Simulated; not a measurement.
# Ge4Ta4Ir4, a composed functional: a self-consistent calculation at fixed positions

Program: an electronic-structure code (development build), plane waves with its own PAW datasets. The cell is a known structure type with other elements put in, then strained and with its atoms displaced. It was generated, and needn't be a real material.

## Input

Lengths are in Å, energies in eV and positions fractional. Keys for the starting density, mixing and convergence are left out.

```yaml
crystal:
  lattice:
    - [6.418531, 0.004774, 0.002672]
    - [0.002833, 3.811431, -0.001051]
    - [0.003044, -0.002017, 7.335744]
  atoms:
    - { symbol: Ge, position: [0.74314, 0.266115, 0.380785] }
    - { symbol: Ge, position: [0.752937, 0.754236, 0.877064] }
    - { symbol: Ge, position: [0.243753, 0.228947, 0.121302] }
    - { symbol: Ge, position: [0.264764, 0.730621, 0.624098] }
    - { symbol: Ta, position: [0.955287, 0.250122, 0.667247] }
    - { symbol: Ta, position: [0.518321, 0.739023, 0.184518] }
    - { symbol: Ta, position: [0.473694, 0.256842, 0.826909] }
    - { symbol: Ta, position: [0.027382, 0.760379, 0.338309] }
    - { symbol: Ir, position: [0.352361, 0.254386, 0.430146] }
    - { symbol: Ir, position: [0.163248, 0.741009, 0.9293] }
    - { symbol: Ir, position: [0.85453, 0.218651, 0.072393] }
    - { symbol: Ir, position: [0.6537, 0.781397, 0.564131] }
kpoints:
  mp_grid: { grid: [3, 5, 3], shift: [0.0, 0.0, 0.0] }
magnetization:
  spin_polarized: false
scf:
  occupations: { method: tetrahedron }
  lower_state_search: "off"
hamiltonian:
  pseudopotentials: { kind: paw }
  xc: { exchange: { pbe: 0.27, b88: 0.73 }, correlation: pbe }
basis:
  ecutwfc: 420
```

## Result

- Free energy: -104905.0432 eV per cell, -8742.0869 eV per atom (its zero depends on the PAW datasets)
- Valence electrons: 176
- k-points at the start of the run: 23
- Spin: not polarised

Electrons near each atom are the smooth valence density's integral over a sphere (radii in Å: Ge 1.40, Ta 1.40, Ir 1.40). The spheres may overlap, only waves up to 11 Å⁻¹ are summed, and the values aren't ionic charges.

| Atom | Electrons |
|---|---|
| Ge 1 | 14.06 |
| Ge 2 | 13.84 |
| Ge 3 | 13.96 |
| Ge 4 | 13.94 |
| Ta 5 | 11.27 |
| Ta 6 | 11.25 |
| Ta 7 | 11.28 |
| Ta 8 | 11.28 |
| Ir 9 | 16.40 |
| Ir 10 | 16.34 |
| Ir 11 | 16.30 |
| Ir 12 | 16.46 |

Long-wave Fourier components of the smooth valence density, as the integral over the cell of the density times exp(-iG·r), in electrons:

| h k l | d, Å | Re | Im |
|---|---|---|---|
| 0 0 1 | 7.336 | -2.22 | -0.42 |
| 1 0 0 | 6.418 | -1.93 | 0.05 |
| 1 0 1 | 4.832 | 11.4 | -2.86 |
| 1 0 -1 | 4.829 | 12.7 | -1.95 |
| 0 1 0 | 3.811 | 2.64 | 0.01 |
| 0 0 2 | 3.668 | 14.5 | 1.40 |
| 0 1 -1 | 3.383 | 22.7 | 1.18 |
| 0 1 1 | 3.381 | -19.0 | -1.62 |
| 1 1 0 | 3.279 | 2.89 | 2.26 |
| 1 -1 0 | 3.275 | 0.02 | 4.27 |
| 2 0 0 | 3.209 | -28.2 | 3.81 |
| 1 0 2 | 3.186 | -7.79 | -1.20 |
| 1 0 -2 | 3.183 | 10.6 | 1.44 |
| 1 1 -1 | 2.994 | 4.04 | -0.57 |

This state isn't known to be the ground state.
